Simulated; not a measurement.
# LaS, B3LYP: a self-consistent calculation at fixed positions

Program: an electronic-structure code (development build), plane waves with its own PAW datasets. The cell is a known structure type with other elements put in, then strained and with its atoms displaced. It was generated, and needn't be a real material.

## Input

Lengths are in Å, energies in eV and positions fractional. Keys for the starting density, mixing and convergence are left out.

```yaml
crystal:
  lattice:
    - [-0.007407, 2.885939, 2.86395]
    - [3.09213, -0.099454, 2.955998]
    - [2.966683, 2.852539, 0.025993]
  atoms:
    - { symbol: La, position: [0.008319, 0.989105, 0.00889] }
    - { symbol: S, position: [0.499944, 0.493234, 0.510302] }
kpoints:
  mp_grid: { grid: [3, 3, 3], shift: [0, 0, 0] }
magnetization:
  spin_polarized: false
scf:
  occupations: { method: fermi_dirac }
hamiltonian:
  pseudopotentials: { kind: paw }
  xc: b3lyp
basis:
  ecutwfc: 420
```

## Result

The hybrid ran on the mesh above. Its free energy and density were then corrected to a 5×5×5 mesh, by adding the change that a BLYP run showed between the two meshes.

- Free energy: -7176.8649 eV per cell, -3588.4325 eV per atom (its zero depends on the PAW datasets)
- Valence electrons: 17
- k-points at the start of the run: 14
- Spin: not polarised

Electrons near each atom are the smooth valence density's integral over a sphere (radii in Å: La 1.40, S 1.32). The spheres may overlap, only waves up to 11 Å⁻¹ are summed, and the values aren't ionic charges.

| Atom | Electrons |
|---|---|
| La 1 | 8.21 |
| S 2 | 5.49 |

Long-wave Fourier components of the smooth valence density, as its integral over the cell times exp(-iG·r), in electrons:

| h k l | d, Å | Re | Im |
|---|---|---|---|
| 0 1 0 | 3.525 | 1.64 | 0.20 |
| 1 0 0 | 3.381 | 1.55 | -0.25 |
| 1 1 1 | 3.371 | 1.55 | -0.12 |
| 0 0 1 | 3.335 | 1.53 | -0.06 |
| 0 1 1 | 3.029 | 6.84 | -0.01 |
| 1 0 1 | 2.916 | 6.32 | -0.57 |
| 1 1 0 | 2.895 | 6.23 | 0.17 |
| 1 -1 0 | 2.149 | 2.91 | -0.26 |
| 1 2 1 | 2.135 | 2.85 | 0.07 |
| 0 1 -1 | 2.077 | 2.53 | 0.30 |
| 1 1 2 | 2.056 | 2.46 | -0.23 |
| 1 0 -1 | 2.053 | 2.45 | 0.07 |
| 2 1 1 | 2.033 | 2.36 | -0.15 |
| 0 2 1 | 1.860 | 0.54 | 0.07 |

This state isn't known to be the ground state.
